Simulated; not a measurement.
# Ba2Ti2O6, r2SCAN: a self-consistent calculation at fixed positions

Program: an electronic-structure code (development build), plane waves with its own PAW datasets. The cell matches entry 9014627 of the Crystallography Open Database, at 1.009 times its volume per atom.

## Input

Lengths are in Å, energies in eV and positions fractional. Keys for the starting density, mixing and convergence are left out.

```yaml
crystal:
  lattice:
    - [-3.99219621, -2.84376032, 2.85348858]
    - [0.0, 0.0, 5.70697717]
    - [-3.99219621, 2.84376032, 2.85348858]
  atoms:
    - { symbol: Ba, position: [0.0, 0.0, 0.0] }
    - { symbol: Ba, position: [0.5, 0.5, 0.5] }
    - { symbol: Ti, position: [0.25, 0.2643, 0.25] }
    - { symbol: Ti, position: [0.75, 0.7643, 0.75] }
    - { symbol: O, position: [0.0, 0.489, 0.0] }
    - { symbol: O, position: [0.5, 0.989, 0.5] }
    - { symbol: O, position: [0.4939, 0.49833, 0.0061] }
    - { symbol: O, position: [0.9939, 0.99833, 0.5061] }
    - { symbol: O, position: [0.0061, 0.49833, 0.4939] }
    - { symbol: O, position: [0.5061, 0.99833, 0.9939] }
kpoints:
  mp_grid: { grid: [4, 4, 4], shift: [0.5, 0.0, 0.5] }
magnetization:
  spin_polarized: false
scf:
  occupations: { method: fermi_dirac }
hamiltonian:
  pseudopotentials: { kind: paw }
  xc: r2scan
basis:
  ecutwfc: 500
```

## Result

- Free energy: -20367.5924 eV per cell, -2036.7592 eV per atom (its zero depends on the PAW datasets)
- Energy extrapolated to zero smearing: -20367.5924 eV per cell
- Valence electrons: 80
- k-points at the start of the run: 17
- Spin: not polarised

Electrons near each atom are the smooth valence density's integral over a sphere (radii in Å: Ba 1.40, Ti 1.40, O 0.95). The spheres may overlap, only waves up to 11 Å⁻¹ are summed, and the values aren't ionic charges.

| Atom | Electrons |
|---|---|
| Ba 1 | 7.44 |
| Ba 2 | 7.44 |
| Ti 3 | 11.64 |
| Ti 4 | 11.64 |
| O 5 | 5.74 |
| O 6 | 5.74 |
| O 7 | 5.74 |
| O 8 | 5.74 |
| O 9 | 5.74 |
| O 10 | 5.74 |

Long-wave Fourier components of the smooth valence density, as its integral over the cell times exp(-iG·r), in electrons:

| h k l | d, Å | Re | Im |
|---|---|---|---|
| 0 1 1 | 4.029 | -17.0 | 1.66 |
| 1 1 0 | 4.029 | -17.0 | 1.66 |
| 1 0 1 | 3.992 | -17.0 | 0.00 |
| 1 2 1 | 2.853 | 10.8 | -1.68 |
| 1 0 -1 | 2.844 | 11.1 | 0.00 |
| 1 1 2 | 2.836 | 11.0 | -2.54 |
| 2 1 1 | 2.836 | 11.0 | -2.54 |
| 0 1 -1 | 2.836 | 11.0 | -2.54 |
| 1 -1 0 | 2.836 | 11.0 | 2.54 |
| 2 2 2 | 2.321 | 14.4 | 3.41 |
| 0 2 0 | 2.321 | 14.4 | 3.41 |
| 0 0 2 | 2.316 | 14.2 | 0.00 |
| 2 0 0 | 2.316 | 14.2 | 0.00 |
| 0 2 2 | 2.014 | 29.8 | -0.57 |

This state isn't known to be the ground state.
